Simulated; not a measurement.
# Co2B2Nb2, PBE0: a self-consistent calculation at fixed positions

Program: an electronic-structure code (development build), plane waves with its own PAW datasets. The cell is a known structure type with other elements put in, at an estimated volume. It was generated, and needn't be a real material.

## Input

Lengths are in Å, energies in eV and positions fractional. Keys for the starting density, mixing and convergence are left out.

```yaml
crystal:
  lattice:
    - [3.253992, 0.0, 0.0]
    - [1.626996, -6.696174, 0.0]
    - [0.0, 0.0, -3.101648]
  atoms:
    - { symbol: Co, position: [0.293, 0.414, 0.75] }
    - { symbol: Co, position: [0.707, 0.586, 0.25] }
    - { symbol: B, position: [0.46, 0.08, 0.75] }
    - { symbol: B, position: [0.54, 0.92, 0.25] }
    - { symbol: Nb, position: [0.099, 0.802, 0.75] }
    - { symbol: Nb, position: [0.901, 0.198, 0.25] }
kpoints:
  mp_grid: { grid: [4, 2, 4], shift: [0, 0, 0] }
magnetization:
  spin_polarized: false
scf:
  occupations: { method: fermi_dirac }
hamiltonian:
  pseudopotentials: { kind: paw }
  xc: pbe0
basis:
  ecutwfc: 420
```

## Result

The hybrid ran on the mesh above. Its free energy and density were then corrected to a 6×3×6 mesh, by adding the change that a PBE run showed between the two meshes.

- Free energy: -19669.5850 eV per cell, -3278.2642 eV per atom (its zero depends on the PAW datasets)
- Valence electrons: 66
- k-points at the start of the run: 18
- Spin: not polarised

Electrons near each atom are the smooth valence density's integral over a sphere (radii in Å: Co 1.39, B 1.15, Nb 1.40). The spheres may overlap, only waves up to 11 Å⁻¹ are summed, and the values aren't ionic charges.

| Atom | Electrons |
|---|---|
| Co 1 | 17.05 |
| Co 2 | 17.05 |
| B 3 | 3.22 |
| B 4 | 3.22 |
| Nb 5 | 11.57 |
| Nb 6 | 11.57 |

Long-wave Fourier components of the smooth valence density, as the integral over the cell of the density times exp(-iG·r), in electrons:

| h k l | d, Å | Re | Im |
|---|---|---|---|
| 0 1 0 | 6.696 | -15.6 | 0.00 |
| 0 2 0 | 3.348 | 2.28 | 0.00 |
| 1 0 0 | 3.162 | 1.76 | 0.00 |
| 1 1 0 | 3.162 | 1.76 | 0.00 |
| 0 1 1 | 2.814 | 2.07 | 0.00 |
| 0 1 -1 | 2.814 | -2.07 | 0.00 |
| 1 2 0 | 2.630 | 12.1 | 0.00 |
| 1 -1 0 | 2.630 | 12.1 | 0.00 |
| 0 2 1 | 2.275 | -23.0 | 0.00 |
| 0 2 -1 | 2.275 | 23.0 | 0.00 |
| 0 3 0 | 2.232 | -6.20 | 0.00 |
| 1 0 1 | 2.214 | 25.5 | 0.00 |
| 1 0 -1 | 2.214 | -25.5 | 0.00 |
| 1 1 1 | 2.214 | -25.5 | 0.00 |

This state isn't known to be the ground state. Spin polarisation was switched off, and a magnetic state may lie much lower.
